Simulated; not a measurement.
# Zn4S4, PBE: a self-consistent calculation at fixed positions

Program: an electronic-structure code (development build), plane waves with its own PAW datasets. The cell is strained, with displaced atoms. It was generated, and needn't be a real material.

## Input

Lengths are in Å, energies in eV and positions fractional. Keys for the starting density, mixing and convergence are left out.

```yaml
crystal:
  lattice:
    - [5.515299, 3.367074, 0.133884]
    - [-1.792964, 3.28832, -0.021582]
    - [3.78144, 0.072064, 6.23608]
  atoms:
    - { symbol: Zn, position: [0.169553, 0.49169, 0.988057] }
    - { symbol: Zn, position: [0.667477, 0.989229, 0.991656] }
    - { symbol: Zn, position: [0.078368, 0.243392, 0.497725] }
    - { symbol: Zn, position: [0.579009, 0.766965, 0.516115] }
    - { symbol: S, position: [0.458177, 0.191857, 0.391704] }
    - { symbol: S, position: [0.973449, 0.679287, 0.362541] }
    - { symbol: S, position: [0.37923, 0.928819, 0.867794] }
    - { symbol: S, position: [0.896832, 0.436747, 0.875641] }
kpoints:
  mp_grid: { grid: [3, 5, 3], shift: [0.5, 0.5, 0.0] }
magnetization:
  spin_polarized: false
scf:
  occupations: { method: cold, width: 0.2244 }
  lower_state_search: "off"
hamiltonian:
  pseudopotentials: { kind: paw }
  xc: pbe
basis:
  ecutwfc: 420
```

## Result

- Free energy: -16890.1805 eV per cell, -2111.2726 eV per atom (its zero depends on the PAW datasets)
- Energy extrapolated to zero smearing: -16890.1805 eV per cell
- Valence electrons: 72
- k-points at the start of the run: 23
- Spin: not polarised

Electrons near each atom are the smooth valence density's integral over a sphere (radii in Å: Zn 1.40, S 1.32). The spheres may overlap, only waves up to 11 Å⁻¹ are summed, and the values aren't ionic charges.

| Atom | Electrons |
|---|---|
| Zn 1 | 11.76 |
| Zn 2 | 11.45 |
| Zn 3 | 11.61 |
| Zn 4 | 11.71 |
| S 5 | 5.51 |
| S 6 | 5.52 |
| S 7 | 5.63 |
| S 8 | 5.55 |

Long-wave Fourier components of the smooth valence density, as its integral over the cell times exp(-iG·r), in electrons:

| h k l | d, Å | Re | Im |
|---|---|---|---|
| 0 0 1 | 6.154 | -0.25 | 2.53 |
| 1 0 1 | 5.814 | 0.58 | -1.29 |
| 1 0 0 | 5.617 | 0.33 | -0.89 |
| 0 1 -1 | 3.592 | -0.63 | 0.48 |
| 0 1 0 | 3.566 | 1.03 | 0.16 |
| 1 0 2 | 3.529 | 1.04 | 2.25 |
| 1 0 -1 | 3.398 | 0.59 | 1.34 |
| 1 1 0 | 3.307 | -24.7 | -0.93 |
| 2 0 1 | 3.225 | -22.8 | -1.35 |
| 1 -1 1 | 3.169 | -22.8 | -0.39 |
| 0 0 2 | 3.077 | 33.7 | 11.7 |
| 1 1 1 | 2.925 | 5.81 | 21.5 |
| 2 0 2 | 2.907 | -5.86 | -24.3 |
| 1 1 -1 | 2.901 | -5.86 | 22.5 |

This state isn't known to be the ground state.
